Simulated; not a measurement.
# V2O2, a composed functional +U: a self-consistent calculation at fixed positions

Program: an electronic-structure code (development build), plane waves with its own PAW datasets. The cell is a known structure type with other elements put in, at an estimated volume. It was generated, and needn't be a real material.

## Input

Lengths are in Å, energies in eV and positions fractional. Keys for the starting density, mixing and convergence are left out.

```yaml
crystal:
  lattice:
    - [2.198478, 2.198478, 4.396956]
    - [-2.198478, 2.198478, 0.0]
    - [2.198478, 2.198478, 0.0]
  atoms:
    - { symbol: V, position: [0.0, 0.0, 0.0], spin: 2.0 }
    - { symbol: V, position: [0.5, 0.5, 0.0], spin: 2.0 }
    - { symbol: O, position: [0.0, 0.5, 0.5] }
    - { symbol: O, position: [0.5, 0.0, 0.5] }
kpoints:
  mp_grid: { grid: [4, 6, 7], shift: [0.0, 0.0, 0.0] }
magnetization:
  spin_polarized: true
scf:
  occupations: { method: fermi_dirac, width: 0.0421 }
hamiltonian:
  pseudopotentials: { kind: paw }
  xc: { exchange: { rpw86: 0.13, rpbe: 0.87 }, correlation: pbe }
  hubbard:
    projectors: all-electron-ortho-atomic
    sites: [{ species: V, l: d, u_eff: 4.75 }]
basis:
  ecutwfc: 420
```

## Result

- Free energy: -6975.7300 eV per cell, -1743.9325 eV per atom (its zero depends on the PAW datasets)
- Energy extrapolated to zero smearing: -6975.7300 eV per cell
- Valence electrons: 38
- k-points at the start of the run: 86 (the crystal's symmetry wasn't imposed)
- Spin: collinear
- Total spin moment of the cell: about 0.0 μB

Electrons near each atom are the smooth valence density's integral over a sphere (radii in Å: V 1.40, O 0.95). The spheres may overlap, only waves up to 11 Å⁻¹ are summed, and the values aren't ionic charges. The spin moments are the program's own, from other spheres that don't overlap.

| Atom | Electrons | Spin moment, μB |
|---|---|---|
| V 1 | 12.18 | -2.30 |
| V 2 | 12.18 | 2.30 |
| O 3 | 5.77 | -0.01 |
| O 4 | 5.77 | 0.01 |

Long-wave Fourier components of the smooth valence density, as its integral over the cell times exp(-iG·r), in electrons:

| h k l | d, Å | Re | Im |
|---|---|---|---|
| 0 0 1 | 2.539 | 6.80 | 0.00 |
| 1 1 0 | 2.539 | 6.80 | 0.00 |
| 1 -1 0 | 2.539 | 6.80 | 0.00 |
| 2 0 1 | 2.539 | 6.80 | 0.00 |
| 1 1 1 | 2.199 | 19.8 | 0.00 |
| 1 -1 1 | 2.199 | 19.8 | 0.00 |
| 2 0 0 | 2.199 | 19.8 | 0.00 |
| 0 2 0 | 1.555 | 12.1 | 0.00 |
| 1 1 -1 | 1.555 | 12.1 | 0.00 |
| 1 -1 -1 | 1.555 | 12.1 | 0.00 |
| 2 0 2 | 1.555 | 12.1 | 0.00 |
| 3 1 1 | 1.555 | 12.1 | 0.00 |
| 3 -1 1 | 1.555 | 12.1 | 0.00 |
| 0 2 1 | 1.326 | 3.22 | 0.00 |

This state isn't known to be the ground state.
